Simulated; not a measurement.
# SO4H3C, r2SCAN: a self-consistent calculation at fixed positions

Program: an electronic-structure code (development build), plane waves with its own PAW datasets. The system is an isolated atom, molecule or cluster in a periodic box.

## Input

Lengths are in Å, energies in eV and positions fractional. Keys for the starting density, mixing and convergence are left out.

```yaml
crystal:
  lattice:
    - [13.293514, 0.0, 0.0]
    - [0.0, 12.812724, 0.0]
    - [0.0, 0.0, 14.209856]
  atoms:
    - { symbol: S, position: [0.531185195, 0.466406289, 0.470814885] }
    - { symbol: O, position: [0.632972832, 0.541857498, 0.464326917] }
    - { symbol: H, position: [0.617586635, 0.619200365, 0.483092718] }
    - { symbol: O, position: [0.507896272, 0.49482598, 0.357685593] }
    - { symbol: H, position: [0.461500372, 0.548596479, 0.343358922] }
    - { symbol: O, position: [0.434382325, 0.380799635, 0.473548455] }
    - { symbol: H, position: [0.367027168, 0.412259606, 0.488119833] }
    - { symbol: C, position: [0.557263322, 0.436029845, 0.583932182] }
    - { symbol: O, position: [0.575507608, 0.415675149, 0.656641078] }
kpoints:
  mp_grid: { grid: [1, 1, 1], shift: [0.0, 0.0, 0.0] }
magnetization:
  spin_polarized: false
scf:
  occupations: { method: cold, width: 0.0193 }
  lower_state_search: "off"
hamiltonian:
  pseudopotentials: { kind: paw }
  xc: r2scan
basis:
  ecutwfc: 500
```

## Result

- Free energy: -3470.7383 eV per cell, -385.6376 eV per atom (its zero depends on the PAW datasets)
- Energy extrapolated to zero smearing: -3470.7362 eV per cell
- Valence electrons: 37
- k-points at the start of the run: 1
- Spin: not polarised

Electrons near each atom are the smooth valence density's integral over a sphere (radii in Å: S 1.32, O 0.95, H 0.66, C 1.06). The spheres may overlap, only waves up to 11 Å⁻¹ are summed, and the values aren't ionic charges.

| Atom | Electrons |
|---|---|
| S 1 | 7.28 |
| O 2 | 5.86 |
| H 3 | 0.87 |
| O 4 | 5.96 |
| H 5 | 1.10 |
| O 6 | 5.88 |
| H 7 | 0.96 |
| C 8 | 5.33 |
| O 9 | 6.11 |

Long-wave Fourier components of the smooth valence density, as its integral over the cell times exp(-iG·r), in electrons:

| h k l | d, Å | Re | Im |
|---|---|---|---|
| 0 0 1 | 14.210 | -30.0 | -2.24 |
| 1 0 0 | 13.293 | -32.1 | 7.32 |
| 0 1 0 | 12.813 | -32.6 | -8.12 |
| 1 0 1 | 9.708 | 23.7 | -3.42 |
| 1 0 -1 | 9.708 | 27.6 | -7.85 |
| 0 1 1 | 9.516 | 28.9 | 8.99 |
| 0 1 -1 | 9.516 | 23.6 | 3.81 |
| 1 1 0 | 9.225 | 26.9 | 0.56 |
| 1 -1 0 | 9.225 | 29.6 | -14.8 |
| 1 1 1 | 7.738 | -21.2 | -1.16 |
| 1 1 -1 | 7.738 | -19.7 | 0.16 |
| 1 -1 1 | 7.738 | -20.7 | 7.39 |
| 1 -1 -1 | 7.738 | -28.2 | 16.2 |
| 0 0 2 | 7.105 | 14.8 | 4.76 |

This state isn't known to be the ground state.
